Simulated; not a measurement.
# Li2S2O6F2, a composed functional: a self-consistent calculation at fixed positions

Program: an electronic-structure code (development build), plane waves with its own PAW datasets. The cell is strained, with displaced atoms. It was generated, and needn't be a real material.

## Input

Lengths are in Å, energies in eV and positions fractional. Keys for the starting density, mixing and convergence are left out.

```yaml
crystal:
  lattice:
    - [4.206692, 3.837152, -0.015151]
    - [4.200438, -3.830143, 0.030197]
    - [-0.008774, 0.029637, -4.88885]
  atoms:
    - { symbol: Li, position: [0.192116, 0.804164, 0.009144] }
    - { symbol: Li, position: [0.806934, 0.19708, 0.00595] }
    - { symbol: S, position: [0.288247, 0.287187, 0.727161] }
    - { symbol: S, position: [0.704617, 0.706006, 0.274074] }
    - { symbol: O, position: [0.531985, 0.215267, 0.786304] }
    - { symbol: O, position: [0.780907, 0.465225, 0.215074] }
    - { symbol: O, position: [0.465002, 0.788163, 0.213498] }
    - { symbol: O, position: [0.210711, 0.527901, 0.773309] }
    - { symbol: F, position: [0.268183, 0.27092, 0.417179] }
    - { symbol: F, position: [0.725964, 0.735059, 0.577732] }
    - { symbol: O, position: [0.132347, 0.128773, 0.821603] }
    - { symbol: O, position: [0.867757, 0.86314, 0.170681] }
kpoints:
  mp_grid: { grid: [3, 3, 4], shift: [0.5, 0.5, 0.5] }
magnetization:
  spin_polarized: false
scf:
  occupations: { method: fermi_dirac }
  lower_state_search: "off"
hamiltonian:
  pseudopotentials: { kind: paw }
  xc: { exchange: rpbe, correlation: pbe }
basis:
  ecutwfc: 420
```

## Result

- Free energy: -7258.6258 eV per cell, -604.8855 eV per atom (its zero depends on the PAW datasets)
- Energy extrapolated to zero smearing: -7258.6258 eV per cell
- Valence electrons: 68
- k-points at the start of the run: 18
- Spin: not polarised

Electrons near each atom are the smooth valence density's integral over a sphere (radii in Å: Li 1.40, S 1.32, O 0.95, F 0.96). The spheres may overlap, only waves up to 11 Å⁻¹ are summed, and the values aren't ionic charges.

| Atom | Electrons |
|---|---|
| Li 1 | 3.48 |
| Li 2 | 3.54 |
| S 3 | 10.97 |
| S 4 | 10.87 |
| O 5 | 6.00 |
| O 6 | 6.04 |
| O 7 | 6.02 |
| O 8 | 6.05 |
| F 9 | 6.88 |
| F 10 | 6.90 |
| O 11 | 6.08 |
| O 12 | 6.03 |

Long-wave Fourier components of the smooth valence density, as its integral over the cell times exp(-iG·r), in electrons:

| h k l | d, Å | Re | Im |
|---|---|---|---|
| 1 0 0 | 5.670 | -3.26 | -0.13 |
| 0 1 0 | 5.660 | -3.01 | -0.11 |
| 0 0 1 | 4.889 | 1.78 | -0.19 |
| 1 1 0 | 4.204 | -15.0 | -0.25 |
| 1 -1 0 | 3.833 | 16.7 | 0.06 |
| 0 1 -1 | 3.720 | -9.93 | -0.19 |
| 1 0 1 | 3.714 | 18.5 | 0.74 |
| 1 0 -1 | 3.691 | -10.0 | 0.15 |
| 0 1 1 | 3.679 | 18.8 | 0.22 |
| 1 1 -1 | 3.193 | 24.4 | 0.27 |
| 1 1 1 | 3.182 | 2.18 | -0.47 |
| 1 -1 1 | 3.034 | -10.6 | -0.62 |
| 1 -1 -1 | 2.999 | -10.0 | -0.97 |
| 2 0 0 | 2.835 | -16.9 | -0.80 |

This state isn't known to be the ground state.
